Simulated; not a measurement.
# O4Li2Cr2, PBE: a self-consistent calculation at fixed positions

Program: an electronic-structure code (development build), plane waves with its own PAW datasets. The cell is strained, with displaced atoms. It was generated, and needn't be a real material.

## Input

Lengths are in Å, energies in eV and positions fractional. Keys for the starting density, mixing and convergence are left out.

```yaml
crystal:
  lattice:
    - [4.33622, 2.494243, 0.07427]
    - [-1.475585, 2.546513, 0.072122]
    - [0.01687, -1.549841, 4.939132]
  atoms:
    - { symbol: O, position: [0.105167, 0.382813, 0.722188] }
    - { symbol: O, position: [0.62458, 0.867848, 0.734345] }
    - { symbol: O, position: [0.374179, 0.119837, 0.266476] }
    - { symbol: O, position: [0.881057, 0.657411, 0.282125] }
    - { symbol: Li, position: [0.998815, 0.009678, 0.992991] }
    - { symbol: Li, position: [0.499185, 0.513748, 0.01394] }
    - { symbol: Cr, position: [0.24369, 0.756711, 0.489942] }
    - { symbol: Cr, position: [0.734524, 0.26145, 0.498366] }
kpoints:
  mp_grid: { grid: [4, 6, 4], shift: [0.5, 0.0, 0.5] }
magnetization:
  spin_polarized: false
scf:
  occupations: { method: fermi_dirac }
  lower_state_search: "off"
hamiltonian:
  pseudopotentials: { kind: paw }
  xc: pbe
basis:
  ecutwfc: 420
```

## Result

- Free energy: -9438.9308 eV per cell, -1179.8664 eV per atom (its zero depends on the PAW datasets)
- Energy extrapolated to zero smearing: -9438.8092 eV per cell
- Valence electrons: 58
- k-points at the start of the run: 48
- Spin: not polarised

Electrons near each atom are the smooth valence density's integral over a sphere (radii in Å: O 0.95, Li 1.40, Cr 1.40). The spheres may overlap, only waves up to 11 Å⁻¹ are summed, and the values aren't ionic charges.

| Atom | Electrons |
|---|---|
| O 1 | 5.69 |
| O 2 | 5.68 |
| O 3 | 5.72 |
| O 4 | 5.71 |
| Li 5 | 3.17 |
| Li 6 | 3.15 |
| Cr 7 | 14.02 |
| Cr 8 | 14.05 |

Long-wave Fourier components of the smooth valence density, as the integral over the cell of the density times exp(-iG·r), in electrons:

| h k l | d, Å | Re | Im |
|---|---|---|---|
| 0 0 1 | 4.981 | -21.9 | -0.91 |
| 1 0 0 | 4.956 | -0.08 | 0.29 |
| 1 0 -1 | 3.782 | 1.17 | -0.63 |
| 1 0 1 | 3.295 | -1.26 | 0.41 |
| 0 1 0 | 2.858 | 0.23 | 1.02 |
| 0 1 -1 | 2.784 | -0.07 | 0.65 |
| 1 -1 0 | 2.515 | -12.9 | -1.79 |
| 0 0 2 | 2.491 | 4.65 | 1.29 |
| 2 0 0 | 2.478 | -11.4 | -2.05 |
| 1 1 -1 | 2.472 | -11.9 | 0.27 |
| 1 1 0 | 2.439 | 4.25 | 0.26 |
| 1 -1 1 | 2.385 | 4.16 | 1.88 |
| 1 0 -2 | 2.359 | -0.67 | -0.64 |
| 2 0 -1 | 2.351 | 4.06 | 0.85 |

This state isn't known to be the ground state. Spin polarisation was switched off, and a magnetic state may lie much lower.
